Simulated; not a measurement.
# LaAg4In8, PBE: a self-consistent calculation at fixed positions

Program: an electronic-structure code (development build), plane waves with its own PAW datasets. The cell is a known structure type with other elements put in, at an estimated volume. It was generated, and needn't be a real material.

## Input

Lengths are in Å, energies in eV and positions fractional. Keys for the starting density, mixing and convergence are left out.

```yaml
crystal:
  lattice:
    - [0.0, 0.0, 5.713628]
    - [4.866552, -4.866552, 2.856814]
    - [4.866552, 4.866552, -2.856814]
  atoms:
    - { symbol: La, position: [0.0, 0.0, 0.0] }
    - { symbol: Ag, position: [0.5, 0.0, 0.5] }
    - { symbol: Ag, position: [0.5, 0.5, 0.0] }
    - { symbol: Ag, position: [0.0, 0.0, 0.5] }
    - { symbol: Ag, position: [0.0, 0.5, 0.0] }
    - { symbol: In, position: [0.0, 0.34717, 0.34717] }
    - { symbol: In, position: [0.34717, 0.65283, 0.34717] }
    - { symbol: In, position: [0.0, 0.65283, 0.65283] }
    - { symbol: In, position: [0.65283, 0.34717, 0.65283] }
    - { symbol: In, position: [0.5, 0.78803, 0.78803] }
    - { symbol: In, position: [0.28803, 0.21197, 0.78803] }
    - { symbol: In, position: [0.5, 0.21197, 0.21197] }
    - { symbol: In, position: [0.71197, 0.78803, 0.21197] }
kpoints:
  mp_grid: { grid: [4, 3, 3], shift: [0.0, 0.5, 0.5] }
magnetization:
  spin_polarized: false
scf:
  occupations: { method: fermi_dirac, width: 0.0568 }
  lower_state_search: "off"
hamiltonian:
  pseudopotentials: { kind: paw }
  xc: pbe
basis:
  ecutwfc: 420
```

## Result

- Free energy: -81396.2384 eV per cell, -6261.2491 eV per atom (its zero depends on the PAW datasets)
- Energy extrapolated to zero smearing: -81396.2155 eV per cell
- Valence electrons: 191
- k-points at the start of the run: 14
- Spin: not polarised

Electrons near each atom are the smooth valence density's integral over a sphere (radii in Å: La 1.40, Ag 1.40, In 1.40). The spheres may overlap, only waves up to 11 Å⁻¹ are summed, and the values aren't ionic charges.

| Atom | Electrons |
|---|---|
| La 1 | 8.22 |
| Ag 2 | 18.19 |
| Ag 3 | 18.19 |
| Ag 4 | 18.19 |
| Ag 5 | 18.19 |
| In 6 | 11.51 |
| In 7 | 11.50 |
| In 8 | 11.51 |
| In 9 | 11.50 |
| In 10 | 11.60 |
| In 11 | 11.60 |
| In 12 | 11.60 |
| In 13 | 11.60 |

Long-wave Fourier components of the smooth valence density, as its integral over the cell times exp(-iG·r), in electrons:

| h k l | d, Å | Re | Im |
|---|---|---|---|
| 0 0 1 | 6.882 | -6.69 | 0.00 |
| 0 1 0 | 6.882 | -6.69 | 0.00 |
| 1 0 0 | 4.927 | -9.52 | 0.00 |
| 1 0 -1 | 4.927 | -9.53 | 0.00 |
| 1 1 0 | 4.927 | -9.53 | 0.00 |
| 1 1 -1 | 4.927 | -9.51 | 0.00 |
| 0 1 1 | 4.867 | -41.3 | 0.00 |
| 0 1 -1 | 4.867 | -41.3 | 0.00 |
| 1 0 1 | 3.462 | 0.41 | 0.00 |
| 1 0 -2 | 3.462 | 0.40 | 0.00 |
| 1 1 1 | 3.462 | 0.40 | 0.00 |
| 1 1 -2 | 3.462 | 0.41 | 0.00 |
| 1 2 0 | 3.462 | 0.40 | 0.00 |
| 1 2 -1 | 3.462 | 0.41 | 0.00 |

This state isn't known to be the ground state.
